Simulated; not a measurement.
# Er2P2O8, PBE: a self-consistent calculation at fixed positions

Program: an electronic-structure code (development build), plane waves with its own PAW datasets. The cell is strained, with displaced atoms. It was generated, and needn't be a real material.

## Input

Lengths are in Å, energies in eV and positions fractional. Keys for the starting density, mixing and convergence are left out.

```yaml
crystal:
  lattice:
    - [-3.529334, 3.451337, 3.206035]
    - [3.441044, -3.52081, 3.184539]
    - [3.412694, 3.40417, -3.285402]
  atoms:
    - { symbol: Er, position: [0.857777, 0.111471, 0.770364] }
    - { symbol: Er, position: [0.134853, 0.870836, 0.254528] }
    - { symbol: P, position: [0.67067, 0.372646, 0.276071] }
    - { symbol: P, position: [0.328202, 0.568333, 0.700165] }
    - { symbol: O, position: [0.288826, 0.214806, 0.062103] }
    - { symbol: O, position: [0.186369, 0.6245, 0.892531] }
    - { symbol: O, position: [0.666963, 0.232968, 0.429838] }
    - { symbol: O, position: [0.181448, 0.243167, 0.547571] }
    - { symbol: O, position: [0.694865, 0.776655, 0.949607] }
    - { symbol: O, position: [0.797598, 0.672125, 0.455236] }
    - { symbol: O, position: [0.372964, 0.795307, 0.598661] }
    - { symbol: O, position: [0.770153, 0.315156, 0.066829] }
kpoints:
  mp_grid: { grid: [4, 4, 4], shift: [0.5, 0.5, 0.5] }
magnetization:
  spin_polarized: false
scf:
  occupations: { method: fermi_dirac }
  lower_state_search: "off"
hamiltonian:
  pseudopotentials: { kind: paw }
  xc: pbe
basis:
  ecutwfc: 420
```

## Result

- Free energy: -30232.4177 eV per cell, -2519.3681 eV per atom (its zero depends on the PAW datasets)
- Energy extrapolated to zero smearing: -30231.7697 eV per cell
- Valence electrons: 102
- k-points at the start of the run: 32
- Spin: not polarised

Electrons near each atom are the smooth valence density's integral over a sphere (radii in Å: Er 1.40, P 1.39, O 0.95). The spheres may overlap, only waves up to 11 Å⁻¹ are summed, and the values aren't ionic charges.

| Atom | Electrons |
|---|---|
| Er 1 | 19.98 |
| Er 2 | 19.91 |
| P 3 | 10.45 |
| P 4 | 8.44 |
| O 5 | 5.66 |
| O 6 | 5.80 |
| O 7 | 6.08 |
| O 8 | 5.93 |
| O 9 | 5.70 |
| O 10 | 6.02 |
| O 11 | 5.87 |
| O 12 | 5.96 |

Long-wave Fourier components of the smooth valence density, as its integral over the cell times exp(-iG·r), in electrons:

| h k l | d, Å | Re | Im |
|---|---|---|---|
| 1 -1 0 | 4.929 | -4.26 | -0.53 |
| 0 0 1 | 4.762 | 0.17 | 1.47 |
| 1 0 -1 | 4.740 | 16.2 | 2.53 |
| 0 1 -1 | 4.727 | -10.6 | -2.51 |
| 1 0 0 | 4.619 | 17.2 | 1.88 |
| 0 1 0 | 4.605 | 17.0 | -1.28 |
| 1 -1 1 | 3.426 | -41.3 | 4.38 |
| 1 -1 -1 | 3.424 | 41.8 | 3.94 |
| 1 1 -1 | 3.194 | 4.46 | 5.57 |
| 2 -1 -1 | 2.811 | 2.75 | 2.23 |
| 1 -2 1 | 2.803 | -10.1 | 0.44 |
| 2 -1 0 | 2.785 | -10.6 | -2.87 |
| 1 -2 0 | 2.776 | -9.71 | 2.42 |
| 1 0 -2 | 2.770 | -5.83 | -1.05 |

This state isn't known to be the ground state.
